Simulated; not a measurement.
# Cl7Ba5Ru2O4, a composed functional: a self-consistent calculation at fixed positions

Program: an electronic-structure code (development build), plane waves with its own PAW datasets. The system is an isolated atom, molecule or cluster in a periodic box.

## Input

Lengths are in Å, energies in eV and positions fractional. Keys for the starting density, mixing and convergence are left out.

```yaml
crystal:
  lattice:
    - [19.628099, 0.0, 0.0]
    - [0.0, 19.628099, 0.0]
    - [0.0, 0.0, 19.628099]
  atoms:
    - { symbol: Cl, position: [0.296859993, 0.5, 0.5] }
    - { symbol: Ba, position: [0.398429997, 0.630568984, 0.5] }
    - { symbol: Ba, position: [0.5, 0.443326299, 0.656832453] }
    - { symbol: Ru, position: [0.398429997, 0.436623525, 0.5], spin: 2 }
    - { symbol: Cl, position: [0.5, 0.5, 0.5] }
    - { symbol: Cl, position: [0.398429997, 0.573895283, 0.656832453] }
    - { symbol: Ba, position: [0.5, 0.443326299, 0.343167547] }
    - { symbol: Cl, position: [0.398429997, 0.573895283, 0.343167547] }
    - { symbol: Ba, position: [0.5, 0.301032403, 0.5] }
    - { symbol: O, position: [0.398429997, 0.372179351, 0.578416227] }
    - { symbol: O, position: [0.398429997, 0.372179351, 0.421583773] }
    - { symbol: Ba, position: [0.601570003, 0.630568984, 0.5] }
    - { symbol: Ru, position: [0.601570003, 0.436623525, 0.5], spin: 2 }
    - { symbol: Cl, position: [0.703140007, 0.5, 0.5] }
    - { symbol: Cl, position: [0.601570003, 0.573895283, 0.656832453] }
    - { symbol: Cl, position: [0.601570003, 0.573895283, 0.343167547] }
    - { symbol: O, position: [0.601570003, 0.372179351, 0.578416227] }
    - { symbol: O, position: [0.601570003, 0.372179351, 0.421583773] }
kpoints:
  mp_grid: { grid: [1, 1, 1], shift: [0.0, 0.0, 0.0] }
magnetization:
  spin_polarized: true
scf:
  occupations: { method: cold, width: 0.0836 }
hamiltonian:
  pseudopotentials: { kind: paw }
  xc: { exchange: b88, correlation: pbe }
total_charge: 1
basis:
  ecutwfc: 420
```

## Result

- Free energy: -51524.1856 eV per cell, -2862.4548 eV per atom (its zero depends on the PAW datasets)
- Energy extrapolated to zero smearing: -51524.1856 eV per cell
- Valence electrons: 154
- k-points at the start of the run: 1
- Spin: collinear
- Total spin moment of the cell: about 2.0 μB

Electrons near each atom are the smooth valence density's integral over a sphere (radii in Å: Cl 1.28, Ba 1.40, Ru 1.40, O 0.95). The spheres may overlap, only waves up to 11 Å⁻¹ are summed, and the values aren't ionic charges. The spin moments are the program's own, from other spheres that don't overlap.

| Atom | Electrons | Spin moment, μB |
|---|---|---|
| Cl 1 | 6.18 | 0.02 |
| Ba 2 | 7.29 | 0.04 |
| Ba 3 | 7.29 | 0.00 |
| Ru 4 | 15.14 | 0.45 |
| Cl 5 | 6.38 | 0.03 |
| Cl 6 | 6.16 | 0.00 |
| Ba 7 | 7.29 | 0.00 |
| Cl 8 | 6.16 | 0.00 |
| Ba 9 | 7.34 | 0.02 |
| O 10 | 5.48 | 0.05 |
| O 11 | 5.48 | 0.05 |
| Ba 12 | 7.29 | 0.04 |
| Ru 13 | 15.14 | 0.45 |
| Cl 14 | 6.18 | 0.02 |
| Cl 15 | 6.16 | 0.00 |
| Cl 16 | 6.16 | 0.00 |
| O 17 | 5.48 | 0.05 |
| O 18 | 5.48 | 0.05 |

Long-wave Fourier components of the smooth valence density, as its integral over the cell times exp(-iG·r), in electrons:

| h k l | d, Å | Re | Im |
|---|---|---|---|
| 0 0 1 | 19.628 | -127 | 0.00 |
| 0 1 0 | 19.628 | -126 | -18.8 |
| 1 0 0 | 19.628 | -121 | 0.00 |
| 0 1 1 | 13.879 | 103 | 19.8 |
| 0 1 -1 | 13.879 | 103 | 19.8 |
| 1 0 1 | 13.879 | 98.5 | 0.00 |
| 1 0 -1 | 13.879 | 98.5 | 0.00 |
| 1 1 0 | 13.879 | 97.1 | 17.7 |
| 1 -1 0 | 13.879 | 97.1 | -17.7 |
| 1 1 1 | 11.332 | -77.8 | -17.9 |
| 1 1 -1 | 11.332 | -77.8 | -17.9 |
| 1 -1 1 | 11.332 | -77.8 | 17.9 |
| 1 -1 -1 | 11.332 | -77.8 | 17.9 |
| 0 0 2 | 9.814 | 71.3 | 0.00 |

This state isn't known to be the ground state.
